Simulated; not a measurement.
# CsSnFe4S6, PBE: a self-consistent calculation at fixed positions

Program: an electronic-structure code (development build), plane waves with its own PAW datasets. The cell is a crystal's, with a point defect. It was generated, and needn't be a real material.

## Input

Lengths are in Å, energies in eV and positions fractional. Keys for the starting density, mixing and convergence are left out.

```yaml
crystal:
  lattice:
    - [4.748858, 5.764325, 0.002538]
    - [4.752571, -5.767376, -0.001362]
    - [-0.000677, -0.001846, -5.46404]
  atoms:
    - { symbol: Cs, position: [0.680466, 0.34516, 0.763824] }
    - { symbol: Sn, position: [0.342115, 0.635391, 0.282685] }
    - { symbol: Fe, position: [0.886532, 0.858241, 0.011721] }
    - { symbol: Fe, position: [0.136743, 0.134902, 0.530866] }
    - { symbol: Fe, position: [0.133672, 0.134321, 0.983799] }
    - { symbol: Fe, position: [0.849505, 0.883752, 0.484835] }
    - { symbol: S, position: [0.104514, 0.877597, 0.781807] }
    - { symbol: S, position: [0.88618, 0.154269, 0.187269] }
    - { symbol: S, position: [0.622412, 0.851128, 0.744656] }
    - { symbol: S, position: [0.390834, 0.132392, 0.311494] }
    - { symbol: S, position: [0.874434, 0.615263, 0.219659] }
    - { symbol: S, position: [0.142927, 0.41205, 0.758538] }
kpoints:
  mp_grid: { grid: [3, 3, 4], shift: [0.5, 0.0, 0.5] }
magnetization:
  spin_polarized: false
scf:
  occupations: { method: fermi_dirac }
  lower_state_search: "off"
hamiltonian:
  pseudopotentials: { kind: paw }
  xc: pbe
basis:
  ecutwfc: 420
```

## Result

- Free energy: -35030.4863 eV per cell, -2919.2072 eV per atom (its zero depends on the PAW datasets)
- Energy extrapolated to zero smearing: -35030.2583 eV per cell
- Valence electrons: 123
- k-points at the start of the run: 18
- Spin: not polarised

Electrons near each atom are the smooth valence density's integral over a sphere (radii in Å: Cs 1.40, Sn 1.40, Fe 1.40, S 1.32). The spheres may overlap, only waves up to 11 Å⁻¹ are summed, and the values aren't ionic charges.

| Atom | Electrons |
|---|---|
| Cs 1 | 6.70 |
| Sn 2 | 11.77 |
| Fe 3 | 16.21 |
| Fe 4 | 15.67 |
| Fe 5 | 15.90 |
| Fe 6 | 15.58 |
| S 7 | 5.59 |
| S 8 | 5.29 |
| S 9 | 5.23 |
| S 10 | 5.16 |
| S 11 | 5.26 |
| S 12 | 5.16 |

Long-wave Fourier components of the smooth valence density, as its integral over the cell times exp(-iG·r), in electrons:

| h k l | d, Å | Re | Im |
|---|---|---|---|
| 0 1 0 | 7.335 | 33.1 | 2.87 |
| 1 0 0 | 7.331 | 37.2 | -4.13 |
| 1 -1 0 | 5.766 | 50.3 | 5.96 |
| 0 0 1 | 5.464 | 0.37 | -2.37 |
| 1 1 0 | 4.751 | 2.08 | 1.27 |
| 0 1 1 | 4.382 | 8.64 | 5.05 |
| 1 0 -1 | 4.382 | 10.1 | -2.55 |
| 0 1 -1 | 4.381 | -9.96 | -4.72 |
| 1 0 1 | 4.380 | 4.67 | 6.38 |
| 1 -1 -1 | 3.967 | -5.06 | -8.92 |
| 1 -1 1 | 3.965 | 6.23 | -2.38 |
| 0 2 0 | 3.668 | -7.39 | -5.77 |
| 2 0 0 | 3.665 | -10.3 | 4.86 |
| 1 1 -1 | 3.586 | -4.03 | 4.19 |

This state isn't known to be the ground state.
